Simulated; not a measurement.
# HgO2, r2SCAN: a self-consistent calculation at fixed positions

Program: an electronic-structure code (development build), plane waves with its own PAW datasets. The cell is a known structure type with other elements put in, at an estimated volume. It was generated, and needn't be a real material.

## Input

Lengths are in Å, energies in eV and positions fractional. Keys for the starting density, mixing and convergence are left out.

```yaml
crystal:
  lattice:
    - [0.0, 2.820527, 2.820527]
    - [2.820527, 0.0, 2.820527]
    - [2.820527, 2.820527, 0.0]
  atoms:
    - { symbol: Hg, position: [0.0, 0.0, 0.0] }
    - { symbol: O, position: [0.25, 0.25, 0.25] }
    - { symbol: O, position: [0.75, 0.75, 0.75] }
kpoints:
  mp_grid: { grid: [6, 6, 6], shift: [0.0, 0.0, 0.0] }
magnetization:
  spin_polarized: false
scf:
  occupations: { method: cold, width: 0.0639 }
  lower_state_search: "off"
hamiltonian:
  pseudopotentials: { kind: paw }
  xc: r2scan
basis:
  ecutwfc: 500
```

## Result

- Free energy: -14957.6536 eV per cell, -4985.8845 eV per atom (its zero depends on the PAW datasets)
- Energy extrapolated to zero smearing: -14957.6532 eV per cell
- Valence electrons: 32
- k-points at the start of the run: 16
- Spin: not polarised

Electrons near each atom are the smooth valence density's integral over a sphere (radii in Å: Hg 1.40, O 0.95). The spheres may overlap, only waves up to 11 Å⁻¹ are summed, and the values aren't ionic charges.

| Atom | Electrons |
|---|---|
| Hg 1 | 18.26 |
| O 2 | 5.35 |
| O 3 | 5.35 |

Long-wave Fourier components of the smooth valence density, as the integral over the cell of the density times exp(-iG·r), in electrons:

| h k l | d, Å | Re | Im |
|---|---|---|---|
| 0 0 1 | 3.257 | 13.2 | 0.00 |
| 0 1 0 | 3.257 | 13.2 | 0.00 |
| 1 0 0 | 3.257 | 13.2 | 0.00 |
| 1 1 1 | 3.257 | 13.2 | 0.00 |
| 0 1 1 | 2.821 | 3.43 | 0.00 |
| 1 0 1 | 2.821 | 3.43 | 0.00 |
| 1 1 0 | 2.821 | 3.43 | 0.00 |
| 0 1 -1 | 1.994 | 13.6 | 0.00 |
| 1 0 -1 | 1.994 | 13.6 | 0.00 |
| 1 1 2 | 1.994 | 13.6 | 0.00 |
| 1 2 1 | 1.994 | 13.6 | 0.00 |
| 1 -1 0 | 1.994 | 13.6 | 0.00 |
| 2 1 1 | 1.994 | 13.6 | 0.00 |
| 0 1 2 | 1.701 | 5.85 | 0.00 |

This state isn't known to be the ground state.
